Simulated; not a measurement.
# Tm2Pd4Si4, a composed functional: a self-consistent calculation at fixed positions

Program: an electronic-structure code (development build), plane waves with its own PAW datasets. The cell is a slab in vacuum. It was generated, and needn't be a real material.

## Input

Lengths are in Å, energies in eV and positions fractional. Keys for the starting density, mixing and convergence are left out.

```yaml
crystal:
  lattice:
    - [4.032499, 0.0, 0.0]
    - [0.152548, 4.13663, 0.0]
    - [0.0, 0.0, 25.5261069]
  atoms:
    - { symbol: Tm, position: [0.168719, 0.140749, 0.3863575] }
    - { symbol: Tm, position: [0.771414, 0.665222, 0.57439247] }
    - { symbol: Pd, position: [0.195777, 0.686277, 0.47888749] }
    - { symbol: Pd, position: [0.790083, 0.218031, 0.65724793] }
    - { symbol: Pd, position: [0.74216, 0.235007, 0.4717246] }
    - { symbol: Pd, position: [0.319269, 0.723627, 0.66700758] }
    - { symbol: Si, position: [0.753149, 0.681905, 0.43067338] }
    - { symbol: Si, position: [0.287265, 0.129226, 0.6185292] }
    - { symbol: Si, position: [0.687615, 0.723863, 0.33299242] }
    - { symbol: Si, position: [0.235584, 0.209386, 0.5233791] }
kpoints:
  mp_grid: { grid: [5, 4, 1], shift: [0.5, 0.5, 0.0] }
magnetization:
  spin_polarized: false
scf:
  occupations: { method: fermi_dirac }
  lower_state_search: "off"
hamiltonian:
  pseudopotentials: { kind: paw }
  xc: { exchange: pbe, correlation: lda }
efield:
  axis: 3
  dipole_correction: true
basis:
  ecutwfc: 420
```

## Result

- Free energy: -56684.3072 eV per cell, -5668.4307 eV per atom (its zero depends on the PAW datasets)
- Energy extrapolated to zero smearing: -56683.9044 eV per cell
- Valence electrons: 134
- k-points at the start of the run: 10
- Spin: not polarised

Electrons near each atom are the smooth valence density's integral over a sphere (radii in Å: Tm 1.40, Pd 1.40, Si 1.40). The spheres may overlap, only waves up to 11 Å⁻¹ are summed, and the values aren't ionic charges.

| Atom | Electrons |
|---|---|
| Tm 1 | 20.94 |
| Tm 2 | 20.97 |
| Pd 3 | 17.88 |
| Pd 4 | 17.54 |
| Pd 5 | 17.90 |
| Pd 6 | 17.46 |
| Si 7 | 4.27 |
| Si 8 | 4.30 |
| Si 9 | 2.99 |
| Si 10 | 3.89 |

Long-wave Fourier components of the smooth valence density, as its integral over the cell times exp(-iG·r), in electrons:

| h k l | d, Å | Re | Im |
|---|---|---|---|
| 0 0 1 | 25.526 | -104 | 18.4 |
| 0 0 2 | 12.763 | 38.5 | -15.1 |
| 0 0 3 | 8.509 | 13.0 | -8.27 |
| 0 0 4 | 6.381 | -21.4 | 28.9 |
| 0 0 5 | 5.105 | -0.94 | -26.8 |
| 0 0 6 | 4.254 | 20.6 | 6.20 |
| 0 1 0 | 4.137 | -0.60 | 1.14 |
| 0 1 1 | 4.083 | -11.1 | -10.7 |
| 0 1 -1 | 4.083 | 16.5 | 7.78 |
| 1 0 0 | 4.030 | 12.0 | 3.81 |
| 1 0 1 | 3.981 | -25.3 | -12.3 |
| 1 0 -1 | 3.981 | 2.68 | 1.73 |
| 0 1 2 | 3.935 | 14.5 | 18.1 |
| 0 1 -2 | 3.935 | -29.7 | -11.4 |

This state isn't known to be the ground state.
